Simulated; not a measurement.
# Lu6P8, a composed functional: a self-consistent calculation at fixed positions

Program: an electronic-structure code (development build), plane waves with its own PAW datasets. The cell is a known structure type with other elements put in, at an estimated volume. It was generated, and needn't be a real material.

## Input

Lengths are in Å, energies in eV and positions fractional. Keys for the starting density, mixing and convergence are left out.

```yaml
crystal:
  lattice:
    - [-6.635639, 0.0, 2.709986]
    - [0.0, 0.0, 5.419971]
    - [0.0, 8.069032, 2.709986]
  atoms:
    - { symbol: Lu, position: [0.50376, 0.15907, 0.16458] }
    - { symbol: Lu, position: [0.49624, 0.82741, 0.83542] }
    - { symbol: Lu, position: [0.99624, 0.91283, 0.66458] }
    - { symbol: Lu, position: [0.00376, 0.57365, 0.33542] }
    - { symbol: P, position: [0.8348, 0.8393, 0.9998] }
    - { symbol: P, position: [0.1652, 0.6739, 0.0002] }
    - { symbol: P, position: [0.6652, 0.9241, 0.4998] }
    - { symbol: P, position: [0.3348, 0.0891, 0.5002] }
    - { symbol: P, position: [0.3202, 0.425, 0.8456] }
    - { symbol: P, position: [0.6798, 0.5908, 0.1544] }
    - { symbol: P, position: [0.1798, 0.9952, 0.3456] }
    - { symbol: P, position: [0.8202, 0.5206, 0.6544] }
    - { symbol: Lu, position: [0.0, 0.25, 0.0] }
    - { symbol: Lu, position: [0.5, 0.5, 0.5] }
kpoints:
  mp_grid: { grid: [3, 4, 3], shift: [0.5, 0.5, 0.0] }
magnetization:
  spin_polarized: false
scf:
  occupations: { method: gaussian, width: 0.0158 }
  lower_state_search: "off"
hamiltonian:
  pseudopotentials: { kind: paw }
  xc:
    exchange: { pbe: { weight: 1.0, kappa: 0.465, mu: 0.2706 } }
    correlation: { pbe: { weight: 1.0, beta: 0.0888 } }
basis:
  ecutwfc: 420
```

## Result

- Free energy: -94663.0461 eV per cell, -6761.6461 eV per atom (its zero depends on the PAW datasets)
- Energy extrapolated to zero smearing: -94663.0455 eV per cell
- Valence electrons: 190
- k-points at the start of the run: 18
- Spin: not polarised

Electrons near each atom are the smooth valence density's integral over a sphere (radii in Å: Lu 1.40, P 1.39). The spheres may overlap, only waves up to 11 Å⁻¹ are summed, and the values aren't ionic charges.

| Atom | Electrons |
|---|---|
| Lu 1 | 22.89 |
| Lu 2 | 22.89 |
| Lu 3 | 22.89 |
| Lu 4 | 22.89 |
| P 5 | 5.02 |
| P 6 | 5.02 |
| P 7 | 5.02 |
| P 8 | 5.02 |
| P 9 | 4.79 |
| P 10 | 4.79 |
| P 11 | 4.78 |
| P 12 | 4.79 |
| Lu 13 | 22.88 |
| Lu 14 | 22.88 |

Long-wave Fourier components of the smooth valence density, as its integral over the cell times exp(-iG·r), in electrons:

| h k l | d, Å | Re | Im |
|---|---|---|---|
| 1 0 1 | 5.125 | 2.73 | 0.00 |
| 1 0 -1 | 5.125 | 2.73 | 0.00 |
| 0 1 1 | 4.791 | -6.56 | -0.48 |
| 0 1 0 | 4.791 | -0.48 | 6.56 |
| 1 1 0 | 4.791 | -6.56 | -0.48 |
| 1 1 1 | 4.791 | -0.49 | 6.56 |
| 0 0 2 | 4.035 | 8.90 | 0.00 |
| 0 1 2 | 3.669 | -46.6 | -50.1 |
| 0 1 -1 | 3.669 | 50.1 | -46.6 |
| 1 1 2 | 3.669 | 50.0 | -46.6 |
| 1 1 -1 | 3.669 | -46.6 | -50.1 |
| 1 0 -2 | 3.447 | -9.18 | 0.00 |
| 1 0 2 | 3.447 | 9.18 | 0.00 |
| 1 -1 0 | 3.352 | 2.14 | -1.82 |

This state isn't known to be the ground state.
